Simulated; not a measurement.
# CuP, PBEsol +U with spin-orbit coupling: a self-consistent calculation at fixed positions

Program: an electronic-structure code (development build), plane waves with its own PAW datasets. The cell is a known structure type with other elements put in, at an estimated volume. It was generated, and needn't be a real material.

## Input

Lengths are in Å, energies in eV and positions fractional. Keys for the starting density, mixing and convergence are left out.

```yaml
crystal:
  lattice:
    - [0.0, 2.62269605, 2.62269605]
    - [2.62269605, 0.0, 2.62269605]
    - [2.62269605, 2.62269605, 0.0]
  atoms:
    - { symbol: Cu, position: [0.0, 0.0, 0.0] }
    - { symbol: P, position: [0.25, 0.25, 0.25] }
kpoints:
  mp_grid: { grid: [6, 6, 6], shift: [0.0, 0.0, 0.0] }
magnetization:
  noncollinear: true
  spin_orbit: true
scf:
  occupations: { method: fermi_dirac }
hamiltonian:
  pseudopotentials: { kind: paw_fr }
  xc: pbesol
  hubbard:
    projectors: all-electron-ortho-atomic
    sites: [{ species: Cu, l: d, u: 4.07, j: 0.65 }]
basis:
  ecutwfc: 420
```

## Result

- Free energy: -7327.9669 eV per cell, -3663.9834 eV per atom (its zero depends on the PAW datasets)
- Energy extrapolated to zero smearing: -7327.9455 eV per cell
- Valence electrons: 24
- k-points at the start of the run: 16
- Spin: spinor wavefunctions, with every site's spin moment under 0.01 μB

Electrons near each atom are the smooth valence density's integral over a sphere (radii in Å: Cu 1.40, P 1.39). The spheres may overlap, only waves up to 11 Å⁻¹ are summed, and the values aren't ionic charges.

| Atom | Electrons |
|---|---|
| Cu 1 | 19.04 |
| P 2 | 4.44 |

Eigenvalues of the Hubbard occupation matrices (spin and orbital together):

- Cu 1 3d: 0.95 0.95 0.95 0.95 0.95 0.95 0.99 0.99 0.99 0.99

Long-wave Fourier components of the smooth valence density, as its integral over the cell times exp(-iG·r), in electrons:

| h k l | d, Å | Re | Im |
|---|---|---|---|
| 0 0 1 | 3.028 | 14.6 | -1.71 |
| 0 1 0 | 3.028 | 14.6 | -1.71 |
| 1 0 0 | 3.028 | 14.6 | -1.71 |
| 1 1 1 | 3.028 | 14.6 | 1.71 |
| 0 1 1 | 2.623 | 12.4 | 0.00 |
| 1 0 1 | 2.623 | 12.4 | 0.00 |
| 1 1 0 | 2.623 | 12.4 | 0.00 |
| 0 1 -1 | 1.855 | 10.8 | 0.00 |
| 1 0 -1 | 1.855 | 10.8 | 0.00 |
| 1 1 2 | 1.855 | 10.8 | 0.00 |
| 1 2 1 | 1.855 | 10.8 | 0.00 |
| 1 -1 0 | 1.855 | 10.8 | 0.00 |
| 2 1 1 | 1.855 | 10.8 | 0.00 |
| 0 1 2 | 1.581 | 9.07 | -0.14 |

This state isn't known to be the ground state.
